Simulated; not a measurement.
# Tl4Ca2O8, PBE: a self-consistent calculation at fixed positions

Program: an electronic-structure code (development build), plane waves with its own PAW datasets. The cell is strained, with displaced atoms. It was generated, and needn't be a real material.

## Input

Lengths are in Å, energies in eV and positions fractional. Keys for the starting density, mixing and convergence are left out.

```yaml
crystal:
  lattice:
    - [3.22456, -0.020489, 0.006333]
    - [1.646234, -5.602255, 0.085851]
    - [-0.019957, 0.157222, -10.582326]
  atoms:
    - { symbol: Tl, position: [0.372635, 0.27407, 0.924021] }
    - { symbol: Tl, position: [0.641156, 0.727271, 0.425498] }
    - { symbol: Tl, position: [0.638815, 0.728782, 0.068346] }
    - { symbol: Tl, position: [0.366966, 0.269382, 0.573494] }
    - { symbol: Ca, position: [0.116015, 0.783722, 0.747973] }
    - { symbol: Ca, position: [0.899735, 0.206781, 0.248555] }
    - { symbol: O, position: [0.289466, 0.419718, 0.37136] }
    - { symbol: O, position: [0.723594, 0.573764, 0.875073] }
    - { symbol: O, position: [0.705874, 0.576763, 0.627855] }
    - { symbol: O, position: [0.2849, 0.427208, 0.128546] }
    - { symbol: O, position: [0.995581, 0.00331, 0.002811] }
    - { symbol: O, position: [0.009804, 0.003761, 0.50235] }
    - { symbol: O, position: [0.459051, 0.073017, 0.749797] }
    - { symbol: O, position: [0.548125, 0.916433, 0.247591] }
kpoints:
  mp_grid: { grid: [6, 3, 2], shift: [0.0, 0.5, 0.5] }
magnetization:
  spin_polarized: false
scf:
  occupations: { method: fermi_dirac }
  lower_state_search: "off"
hamiltonian:
  pseudopotentials: { kind: paw }
  xc: pbe
basis:
  ecutwfc: 420
```

## Result

- Free energy: -53947.5118 eV per cell, -3853.3937 eV per atom (its zero depends on the PAW datasets)
- Energy extrapolated to zero smearing: -53947.5088 eV per cell
- Valence electrons: 120
- k-points at the start of the run: 18
- Spin: not polarised

Electrons near each atom are the smooth valence density's integral over a sphere (radii in Å: Tl 1.40, Ca 1.40, O 0.95). The spheres may overlap, only waves up to 11 Å⁻¹ are summed, and the values aren't ionic charges.

| Atom | Electrons |
|---|---|
| Tl 1 | 11.30 |
| Tl 2 | 11.25 |
| Tl 3 | 11.33 |
| Tl 4 | 11.28 |
| Ca 5 | 8.68 |
| Ca 6 | 8.66 |
| O 7 | 5.57 |
| O 8 | 5.59 |
| O 9 | 5.58 |
| O 10 | 5.56 |
| O 11 | 5.57 |
| O 12 | 5.58 |
| O 13 | 5.65 |
| O 14 | 5.65 |

Long-wave Fourier components of the smooth valence density, as its integral over the cell times exp(-iG·r), in electrons:

| h k l | d, Å | Re | Im |
|---|---|---|---|
| 0 0 1 | 10.579 | 0.27 | 0.31 |
| 0 1 0 | 5.590 | -0.65 | 0.11 |
| 0 0 2 | 5.289 | 8.17 | -0.23 |
| 0 1 -1 | 5.004 | -0.65 | 0.55 |
| 0 1 1 | 4.883 | 0.03 | 0.05 |
| 0 1 -2 | 3.900 | -4.56 | 0.86 |
| 0 1 2 | 3.786 | -4.18 | -0.76 |
| 0 0 3 | 3.526 | 0.60 | 0.46 |
| 1 1 0 | 3.108 | -13.6 | -0.07 |
| 1 0 0 | 3.088 | -13.5 | 0.18 |
| 0 1 -3 | 3.023 | -28.4 | 1.48 |
| 1 1 -1 | 2.992 | 5.39 | 0.26 |
| 1 1 1 | 2.973 | -5.36 | 0.67 |
| 1 0 1 | 2.968 | 6.13 | 0.05 |

This state isn't known to be the ground state.
